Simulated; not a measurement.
# RbRe2H2Zn, a composed functional: a self-consistent calculation at fixed positions

Program: an electronic-structure code (development build), plane waves with its own PAW datasets. The cell is a crystal's, with a point defect. It was generated, and needn't be a real material.

## Input

Lengths are in Å, energies in eV and positions fractional. Keys for the starting density, mixing and convergence are left out.

```yaml
crystal:
  lattice:
    - [4.064164, 0.088441, 0.07916]
    - [-1.95549, 3.610338, -0.047644]
    - [0.120173, -0.014135, 6.362183]
  atoms:
    - { symbol: Rb, position: [0.998426, 0.000168, 0.000347] }
    - { symbol: Re, position: [0.326137, 0.665273, 0.78006] }
    - { symbol: Re, position: [0.667726, 0.331477, 0.217716] }
    - { symbol: H, position: [0.362035, 0.641513, 0.585569] }
    - { symbol: H, position: [0.64201, 0.36754, 0.4182] }
    - { symbol: Zn, position: [0.037071, 0.849815, 0.498269] }
kpoints:
  mp_grid: { grid: [5, 5, 3], shift: [0.0, 0.0, 0.0] }
magnetization:
  spin_polarized: false
scf:
  occupations: { method: fermi_dirac, width: 0.0227 }
  lower_state_search: "off"
hamiltonian:
  pseudopotentials: { kind: paw }
  xc: { exchange: r2scan, correlation: pbe }
total_charge: 2
basis:
  ecutwfc: 500
```

## Result

- Free energy: -28394.7848 eV per cell, -4732.4641 eV per atom (its zero depends on the PAW datasets)
- Energy extrapolated to zero smearing: -28394.7772 eV per cell
- Valence electrons: 51
- k-points at the start of the run: 38
- Spin: not polarised

Electrons near each atom are the smooth valence density's integral over a sphere (radii in Å: Rb 1.40, Re 1.40, H 0.66, Zn 1.40). The spheres may overlap, only waves up to 11 Å⁻¹ are summed, and the values aren't ionic charges.

| Atom | Electrons |
|---|---|
| Rb 1 | 7.75 |
| Re 2 | 13.61 |
| Re 3 | 13.54 |
| H 4 | 1.19 |
| H 5 | 1.10 |
| Zn 6 | 11.03 |

Long-wave Fourier components of the smooth valence density, as its integral over the cell times exp(-iG·r), in electrons:

| h k l | d, Å | Re | Im |
|---|---|---|---|
| 0 0 1 | 6.359 | -0.28 | -0.08 |
| 0 1 0 | 3.652 | -0.33 | 7.48 |
| 1 0 0 | 3.614 | 3.75 | -2.27 |
| 1 -1 0 | 3.485 | -1.90 | -8.48 |
| 1 0 1 | 3.186 | 10.7 | 2.27 |
| 0 0 2 | 3.179 | -2.25 | -0.10 |
| 0 1 -1 | 3.175 | 13.7 | -7.00 |
| 0 1 1 | 3.159 | -16.6 | -7.31 |
| 1 -1 1 | 3.103 | -15.4 | 7.59 |
| 1 0 -1 | 3.101 | -19.9 | 1.93 |
| 1 -1 -1 | 3.011 | 13.9 | 8.00 |
| 1 0 2 | 2.425 | 18.6 | -1.16 |
| 0 1 -2 | 2.405 | 15.9 | 5.77 |
| 1 -1 2 | 2.392 | 8.73 | -6.49 |

This state isn't known to be the ground state.
